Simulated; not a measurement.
# HS, RPBE: a self-consistent calculation at fixed positions

Program: an electronic-structure code (development build), plane waves with its own PAW datasets. The cell is a known structure type with other elements put in, then strained and with its atoms displaced. It was generated, and needn't be a real material.

## Input

Lengths are in Å, energies in eV and positions fractional. Keys for the starting density, mixing and convergence are left out.

```yaml
crystal:
  lattice:
    - [0.100548, 2.415822, 2.36963]
    - [2.328487, 0.126058, 2.34412]
    - [2.459349, 2.521174, -0.004804]
  atoms:
    - { symbol: H, position: [0.026177, 0.972439, 0.014441] }
    - { symbol: S, position: [0.518494, 0.503607, 0.471821] }
kpoints:
  mp_grid: { grid: [7, 7, 6], shift: [0.0, 0.0, 0.0] }
magnetization:
  spin_polarized: false
scf:
  occupations: { method: gaussian, width: 0.0559 }
  lower_state_search: "off"
hamiltonian:
  pseudopotentials: { kind: paw }
  xc: rpbe
basis:
  ecutwfc: 420
```

## Result

- Free energy: -918.6419 eV per cell, -459.3209 eV per atom (its zero depends on the PAW datasets)
- Energy extrapolated to zero smearing: -918.6405 eV per cell
- Valence electrons: 7
- k-points at the start of the run: 148
- Spin: not polarised

Electrons near each atom are the smooth valence density's integral over a sphere (radii in Å: H 0.66, S 1.32). The spheres may overlap, only waves up to 11 Å⁻¹ are summed, and the values aren't ionic charges.

| Atom | Electrons |
|---|---|
| H 1 | 0.41 |
| S 2 | 4.83 |

Long-wave Fourier components of the smooth valence density, as its integral over the cell times exp(-iG·r), in electrons:

| h k l | d, Å | Re | Im |
|---|---|---|---|
| 0 0 1 | 2.826 | -1.68 | -0.45 |
| 1 1 1 | 2.817 | -1.70 | -0.13 |
| 1 0 0 | 2.664 | -1.50 | 0.15 |
| 0 1 0 | 2.626 | -1.46 | 0.13 |
| 1 0 1 | 2.397 | 1.87 | -0.02 |
| 1 1 0 | 2.359 | 1.80 | -0.18 |
| 0 1 1 | 2.335 | 1.75 | 0.24 |
| 1 1 2 | 1.760 | 0.53 | 0.02 |
| 2 1 1 | 1.689 | 0.44 | -0.07 |
| 0 1 -1 | 1.673 | 0.42 | 0.02 |
| 1 0 -1 | 1.671 | 0.41 | -0.07 |
| 1 2 1 | 1.649 | 0.39 | 0.02 |
| 1 -1 0 | 1.597 | 0.33 | -0.08 |
| 2 1 2 | 1.482 | 0.14 | -0.04 |

This state isn't known to be the ground state.
